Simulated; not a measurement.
# Ni2Ti2O6, r2SCAN: a self-consistent calculation at fixed positions

Program: an electronic-structure code (development build), plane waves with its own PAW datasets. The cell matches entry 1010026 of the Crystallography Open Database, at 0.964 times its volume per atom.

## Input

Lengths are in Å, energies in eV and positions fractional. Keys for the starting density, mixing and convergence are left out.

```yaml
crystal:
  lattice:
    - [5.38337976, 0.0, 0.0]
    - [3.07776217, 4.41680134, 0.0]
    - [3.07776217, 1.60662771, 4.11422576]
  atoms:
    - { symbol: Ni, position: [0.353, 0.353, 0.353] }
    - { symbol: Ni, position: [0.647, 0.647, 0.647] }
    - { symbol: Ti, position: [0.142, 0.142, 0.142] }
    - { symbol: Ti, position: [0.858, 0.858, 0.858] }
    - { symbol: O, position: [0.555, 0.945, 0.25] }
    - { symbol: O, position: [0.25, 0.555, 0.945] }
    - { symbol: O, position: [0.945, 0.25, 0.555] }
    - { symbol: O, position: [0.445, 0.055, 0.75] }
    - { symbol: O, position: [0.75, 0.445, 0.055] }
    - { symbol: O, position: [0.055, 0.75, 0.445] }
kpoints:
  mp_grid: { grid: [5, 5, 5], shift: [0.0, 0.0, 0.0] }
magnetization:
  spin_polarized: false
scf:
  occupations: { method: fermi_dirac }
  lower_state_search: "off"
hamiltonian:
  pseudopotentials: { kind: paw }
  xc: r2scan
basis:
  ecutwfc: 500
```

## Result

- Free energy: -20117.1712 eV per cell, -2011.7171 eV per atom (its zero depends on the PAW datasets)
- Energy extrapolated to zero smearing: -20117.0229 eV per cell
- Valence electrons: 96
- k-points at the start of the run: 23
- Spin: not polarised

Electrons near each atom are the smooth valence density's integral over a sphere (radii in Å: Ni 1.38, Ti 1.40, O 0.95). The spheres may overlap, only waves up to 11 Å⁻¹ are summed, and the values aren't ionic charges.

| Atom | Electrons |
|---|---|
| Ni 1 | 18.10 |
| Ni 2 | 18.10 |
| Ti 3 | 11.77 |
| Ti 4 | 11.77 |
| O 5 | 5.77 |
| O 6 | 5.77 |
| O 7 | 5.77 |
| O 8 | 5.77 |
| O 9 | 5.77 |
| O 10 | 5.77 |

Long-wave Fourier components of the smooth valence density, as its integral over the cell times exp(-iG·r), in electrons:

| h k l | d, Å | Re | Im |
|---|---|---|---|
| 1 1 1 | 4.550 | 12.6 | 0.00 |
| 0 1 0 | 4.114 | -7.31 | 0.00 |
| 1 0 0 | 4.114 | -7.31 | 0.00 |
| 0 0 1 | 4.114 | -7.31 | 0.00 |
| 0 1 1 | 3.647 | -14.6 | 0.00 |
| 1 1 0 | 3.647 | -14.6 | 0.00 |
| 1 0 1 | 3.647 | -14.6 | 0.00 |
| 1 2 1 | 2.677 | -30.9 | 0.00 |
| 2 1 1 | 2.677 | -30.9 | 0.00 |
| 1 1 2 | 2.677 | -30.9 | 0.00 |
| 1 0 -1 | 2.491 | 25.4 | 0.00 |
| 1 -1 0 | 2.491 | 25.4 | 0.00 |
| 0 1 -1 | 2.491 | 25.4 | 0.00 |
| 1 2 2 | 2.307 | -0.66 | 0.00 |

This state isn't known to be the ground state.
